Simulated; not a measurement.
# Ge2Tm6Co, PBE +U: a self-consistent calculation at fixed positions

Program: an electronic-structure code (development build), plane waves with its own PAW datasets. The cell is a known structure type with other elements put in, then strained and with its atoms displaced. It was generated, and needn't be a real material.

## Input

Lengths are in Å, energies in eV and positions fractional. Keys for the starting density, mixing and convergence are left out.

```yaml
crystal:
  lattice:
    - [7.484897, -0.095403, 0.120403]
    - [-3.82507, 6.423224, -0.036474]
    - [0.06194, 0.014095, 3.982984]
  atoms:
    - { symbol: Ge, position: [0.383087, 0.70508, 0.999567] }
    - { symbol: Ge, position: [0.699626, 0.322716, 0.97268] }
    - { symbol: Tm, position: [0.20786, 0.995275, 0.004862], spin: 2.0 }
    - { symbol: Tm, position: [0.757596, 0.763265, 0.974564], spin: -2.0 }
    - { symbol: Tm, position: [0.000325, 0.26435, 0.03245], spin: 2.0 }
    - { symbol: Tm, position: [0.612512, 0.020508, 0.498821], spin: -2.0 }
    - { symbol: Tm, position: [0.397376, 0.428816, 0.4886], spin: 2.0 }
    - { symbol: Tm, position: [0.00953, 0.612489, 0.536704], spin: -2.0 }
    - { symbol: Co, position: [0.990945, 0.014164, 0.500879], spin: 3.0 }
kpoints:
  mp_grid: { grid: [3, 3, 5], shift: [0.0, 0.5, 0.0] }
magnetization:
  spin_polarized: true
scf:
  occupations: { method: fermi_dirac, width: 0.1322 }
hamiltonian:
  pseudopotentials: { kind: paw }
  xc: pbe
  hubbard:
    projectors: all-electron-ortho-atomic
    sites:
      - { species: Co, l: d, u_eff: 6.93 }
      - { species: Tm, l: f, u_eff: 7.38 }
basis:
  ecutwfc: 420
```

## Result

- Free energy: -91176.7351 eV per cell, -10130.7483 eV per atom (its zero depends on the PAW datasets)
- Energy extrapolated to zero smearing: -91176.5514 eV per cell
- Valence electrons: 183
- k-points at the start of the run: 23
- Spin: collinear
- Total spin moment of the cell: about 1.5 μB

Electrons near each atom are the smooth valence density's integral over a sphere (radii in Å: Ge 1.40, Tm 1.40, Co 1.39). The spheres may overlap, only waves up to 11 Å⁻¹ are summed, and the values aren't ionic charges. The spin moments are the program's own, from other spheres that don't overlap.

| Atom | Electrons | Spin moment, μB |
|---|---|---|
| Ge 1 | 13.19 | 0.01 |
| Ge 2 | 13.19 | 0.01 |
| Tm 3 | 21.24 | 1.00 |
| Tm 4 | 21.36 | -1.05 |
| Tm 5 | 21.37 | 1.01 |
| Tm 6 | 21.13 | -1.03 |
| Tm 7 | 21.03 | 1.01 |
| Tm 8 | 21.12 | -1.03 |
| Co 9 | 16.85 | 1.79 |

Long-wave Fourier components of the smooth valence density, as its integral over the cell times exp(-iG·r), in electrons:

| h k l | d, Å | Re | Im |
|---|---|---|---|
| 1 -1 0 | 6.526 | 11.1 | 9.09 |
| 1 0 0 | 6.380 | 17.9 | 4.96 |
| 0 1 0 | 6.374 | 13.2 | 1.87 |
| 0 0 1 | 3.981 | 8.06 | 3.43 |
| 2 -1 0 | 3.740 | -4.87 | -19.7 |
| 1 -2 0 | 3.736 | -6.34 | -7.31 |
| 1 1 0 | 3.654 | 3.55 | 1.11 |
| 1 -1 1 | 3.435 | 11.5 | -4.24 |
| 1 0 1 | 3.426 | 2.12 | 3.52 |
| 0 1 1 | 3.389 | -0.53 | -1.29 |
| 0 1 -1 | 3.365 | 14.5 | 4.11 |
| 1 -1 -1 | 3.364 | -1.87 | 0.83 |
| 1 0 -1 | 3.332 | 12.6 | 1.49 |
| 2 -2 0 | 3.263 | 18.6 | 3.85 |

This state isn't known to be the ground state. An open f shell has many self-consistent states, and a run often ends in a higher one.
